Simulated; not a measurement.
# Mo2Se2, HSE06: a self-consistent calculation at fixed positions

Program: an electronic-structure code (development build), plane waves with its own PAW datasets. The cell is a known structure type with other elements put in, at an estimated volume. It was generated, and needn't be a real material.

## Input

Lengths are in Å, energies in eV and positions fractional. Keys for the starting density, mixing and convergence are left out.

```yaml
crystal:
  lattice:
    - [2.94235128, 0.0, 0.0]
    - [0.0, 2.94235128, 0.0]
    - [0.0, 0.0, 9.07224952]
  atoms:
    - { symbol: Mo, position: [0.0, 0.5, 0.608] }
    - { symbol: Mo, position: [0.5, 0.0, 0.392] }
    - { symbol: Se, position: [0.0, 0.5, 0.13] }
    - { symbol: Se, position: [0.5, 0.0, 0.87] }
kpoints:
  mp_grid: { grid: [4, 4, 1], shift: [0, 0, 0] }
magnetization:
  spin_polarized: false
scf:
  occupations: { method: methfessel_paxton, width: 0.052 }
hamiltonian:
  pseudopotentials: { kind: paw }
  xc: hse06
basis:
  ecutwfc: 420
```

## Result

The hybrid ran on the mesh above. Its free energy and density were then corrected to a 6×6×2 mesh, by adding the change that a PBE run showed between the two meshes.

- Free energy: -20853.6054 eV per cell, -5213.4014 eV per atom (its zero depends on the PAW datasets)
- Valence electrons: 60
- k-points at the start of the run: 6
- Spin: not polarised

Electrons near each atom are the smooth valence density's integral over a sphere (radii in Å: Mo 1.40, Se 1.40). The spheres may overlap, only waves up to 11 Å⁻¹ are summed, and the values aren't ionic charges.

| Atom | Electrons |
|---|---|
| Mo 1 | 12.41 |
| Mo 2 | 12.41 |
| Se 3 | 14.78 |
| Se 4 | 14.78 |

Long-wave Fourier components of the smooth valence density, as its integral over the cell times exp(-iG·r), in electrons:

| h k l | d, Å | Re | Im |
|---|---|---|---|
| 0 0 1 | 9.072 | 0.56 | 0.00 |
| 0 0 2 | 4.536 | 3.04 | 0.00 |
| 0 0 3 | 3.024 | -10.1 | 0.00 |
| 0 1 1 | 2.799 | 0.00 | 6.31 |
| 0 1 -1 | 2.799 | 0.00 | -6.31 |
| 1 0 1 | 2.799 | 0.00 | -6.31 |
| 1 0 -1 | 2.799 | 0.00 | 6.31 |
| 0 1 2 | 2.469 | 0.00 | 30.4 |
| 0 1 -2 | 2.469 | 0.00 | -30.4 |
| 1 0 2 | 2.469 | 0.00 | -30.4 |
| 1 0 -2 | 2.469 | 0.00 | 30.4 |
| 0 0 4 | 2.268 | -26.9 | 0.00 |
| 0 1 3 | 2.109 | 0.00 | 1.87 |
| 0 1 -3 | 2.109 | 0.00 | -1.87 |

This state isn't known to be the ground state.
